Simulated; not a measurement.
# Ru4Dy4C4, PBE +U: a self-consistent calculation at fixed positions

Program: an electronic-structure code (development build), plane waves with its own PAW datasets. The cell is a known structure type with other elements put in, at an estimated volume. It was generated, and needn't be a real material.

## Input

Lengths are in Å, energies in eV and positions fractional. Keys for the starting density, mixing and convergence are left out.

```yaml
crystal:
  lattice:
    - [6.565614, 0.0, 0.0]
    - [0.0, 4.108464, 0.0]
    - [0.0, 0.0, 7.062576]
  atoms:
    - { symbol: Ru, position: [0.199, 0.25, 0.09] }
    - { symbol: Ru, position: [0.301, 0.75, 0.59] }
    - { symbol: Ru, position: [0.699, 0.25, 0.41] }
    - { symbol: Ru, position: [0.801, 0.75, 0.91] }
    - { symbol: Dy, position: [0.0, 0.25, 0.7] }
    - { symbol: Dy, position: [0.5, 0.75, 0.2] }
    - { symbol: Dy, position: [0.5, 0.25, 0.8] }
    - { symbol: Dy, position: [0.0, 0.75, 0.3] }
    - { symbol: C, position: [0.301, 0.25, 0.41] }
    - { symbol: C, position: [0.199, 0.75, 0.91] }
    - { symbol: C, position: [0.801, 0.25, 0.09] }
    - { symbol: C, position: [0.699, 0.75, 0.59] }
kpoints:
  mp_grid: { grid: [3, 5, 3], shift: [0.5, 0.5, 0.0] }
magnetization:
  spin_polarized: false
scf:
  occupations: { method: fermi_dirac }
hamiltonian:
  pseudopotentials: { kind: paw }
  xc: pbe
  hubbard:
    projectors: all-electron-ortho-atomic
    sites: [{ species: Dy, l: f, u_eff: 3.4 }]
basis:
  ecutwfc: 420
```

## Result

- Free energy: -66911.6384 eV per cell, -5575.9699 eV per atom (its zero depends on the PAW datasets)
- Energy extrapolated to zero smearing: -66911.3884 eV per cell
- Valence electrons: 160
- k-points at the start of the run: 12
- Spin: not polarised

Electrons near each atom are the smooth valence density's integral over a sphere (radii in Å: Ru 1.40, Dy 1.40, C 1.06). The spheres may overlap, only waves up to 11 Å⁻¹ are summed, and the values aren't ionic charges.

| Atom | Electrons |
|---|---|
| Ru 1 | 15.09 |
| Ru 2 | 15.09 |
| Ru 3 | 15.09 |
| Ru 4 | 15.09 |
| Dy 5 | 18.07 |
| Dy 6 | 18.07 |
| Dy 7 | 18.07 |
| Dy 8 | 18.07 |
| C 9 | 3.37 |
| C 10 | 3.37 |
| C 11 | 3.37 |
| C 12 | 3.37 |

Eigenvalues of the Hubbard occupation matrices (for one spin):

- Dy 5 4f: 0.01 0.01 0.83 0.98 0.99 0.99 0.99
- Dy 6 4f: 0.01 0.01 0.83 0.98 0.99 0.99 0.99
- Dy 7 4f: 0.01 0.01 0.83 0.98 0.99 0.99 0.99
- Dy 8 4f: 0.01 0.01 0.83 0.98 0.99 0.99 0.99

Long-wave Fourier components of the smooth valence density, as its integral over the cell times exp(-iG·r), in electrons:

| h k l | d, Å | Re | Im |
|---|---|---|---|
| 1 0 1 | 4.809 | -2.90 | 0.00 |
| 1 0 -1 | 4.809 | -2.90 | 0.00 |
| 0 1 1 | 3.551 | 24.2 | 0.00 |
| 0 1 -1 | 3.551 | -24.2 | 0.00 |
| 0 0 2 | 3.531 | -22.3 | 0.00 |
| 2 0 0 | 3.283 | 12.2 | 0.00 |
| 1 1 1 | 3.124 | -24.5 | 0.00 |
| 1 1 -1 | 3.124 | -24.5 | 0.00 |
| 1 -1 1 | 3.124 | 24.5 | 0.00 |
| 1 -1 -1 | 3.124 | 24.5 | 0.00 |
| 1 0 2 | 3.110 | -26.2 | 0.00 |
| 1 0 -2 | 3.110 | 26.2 | 0.00 |
| 2 0 1 | 2.977 | -9.38 | 0.00 |
| 2 0 -1 | 2.977 | 9.38 | 0.00 |

This state isn't known to be the ground state.
